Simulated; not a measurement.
# O8K4As4, r2SCAN: a self-consistent calculation at fixed positions

Program: an electronic-structure code (development build), plane waves with its own PAW datasets. The cell is disordered. It was generated, and needn't be a real material.

## Input

Lengths are in Å, energies in eV and positions fractional. Keys for the starting density, mixing and convergence are left out.

```yaml
crystal:
  lattice:
    - [7.175871, 1.124012, 1.064213]
    - [0.770888, 7.400251, 0.654297]
    - [0.678898, -0.071504, 6.398603]
  atoms:
    - { symbol: O, position: [0.00847, 0.272082, 0.135214] }
    - { symbol: O, position: [0.323285, 0.278676, 0.508685] }
    - { symbol: O, position: [0.227272, 0.17111, 0.782816] }
    - { symbol: O, position: [0.299747, 0.97136, 0.173973] }
    - { symbol: K, position: [0.351877, 0.413076, 0.988052] }
    - { symbol: K, position: [0.659447, 0.536357, 0.304296] }
    - { symbol: K, position: [0.964495, 0.963154, 0.406023] }
    - { symbol: K, position: [0.621176, 0.924155, 0.884625] }
    - { symbol: O, position: [0.612737, 0.891259, 0.449947] }
    - { symbol: O, position: [0.744269, 0.465913, 0.830496] }
    - { symbol: O, position: [0.302268, 0.796401, 0.968484] }
    - { symbol: O, position: [0.619094, 0.109172, 0.266442] }
    - { symbol: As, position: [0.914142, 0.16722, 0.867516] }
    - { symbol: As, position: [0.058586, 0.542172, 0.65541] }
    - { symbol: As, position: [0.020245, 0.773003, 0.961521] }
    - { symbol: As, position: [0.314344, 0.894824, 0.623611] }
kpoints:
  mp_grid: { grid: [3, 3, 3], shift: [0.5, 0.0, 0.0] }
magnetization:
  spin_polarized: false
scf:
  occupations: { method: fermi_dirac }
  lower_state_search: "off"
hamiltonian:
  pseudopotentials: { kind: paw }
  xc: r2scan
basis:
  ecutwfc: 500
```

## Result

- Free energy: -30156.0875 eV per cell, -1884.7555 eV per atom (its zero depends on the PAW datasets)
- Energy extrapolated to zero smearing: -30155.9517 eV per cell
- Valence electrons: 144
- k-points at the start of the run: 14
- Spin: not polarised

Electrons near each atom are the smooth valence density's integral over a sphere (radii in Å: O 0.95, K 1.40, As 1.40). The spheres may overlap, only waves up to 11 Å⁻¹ are summed, and the values aren't ionic charges.

| Atom | Electrons |
|---|---|
| O 1 | 5.36 |
| O 2 | 5.26 |
| O 3 | 5.36 |
| O 4 | 5.30 |
| K 5 | 7.84 |
| K 6 | 7.81 |
| K 7 | 7.90 |
| K 8 | 7.90 |
| O 9 | 5.37 |
| O 10 | 5.39 |
| O 11 | 5.41 |
| O 12 | 5.27 |
| As 13 | 13.55 |
| As 14 | 13.55 |
| As 15 | 13.88 |
| As 16 | 13.58 |

Long-wave Fourier components of the smooth valence density, as the integral over the cell of the density times exp(-iG·r), in electrons:

| h k l | d, Å | Re | Im |
|---|---|---|---|
| 0 1 0 | 7.199 | 18.2 | 5.61 |
| 1 0 0 | 6.885 | 17.4 | -13.3 |
| 0 0 1 | 6.236 | 13.6 | 22.6 |
| 1 1 0 | 5.755 | -0.94 | -7.01 |
| 1 0 1 | 5.269 | 25.0 | 19.6 |
| 0 1 1 | 4.769 | -4.44 | -6.46 |
| 1 1 1 | 4.763 | 18.5 | -1.97 |
| 0 1 -1 | 4.660 | 2.31 | 1.06 |
| 1 -1 0 | 4.447 | -12.7 | -2.91 |
| 1 0 -1 | 4.167 | -0.18 | -11.9 |
| 1 -1 1 | 3.877 | -1.07 | -10.7 |
| 1 1 -1 | 3.842 | 12.9 | 7.75 |
| 0 2 0 | 3.600 | 7.62 | 14.2 |
| 1 2 0 | 3.583 | 1.32 | -7.91 |

This state isn't known to be the ground state.
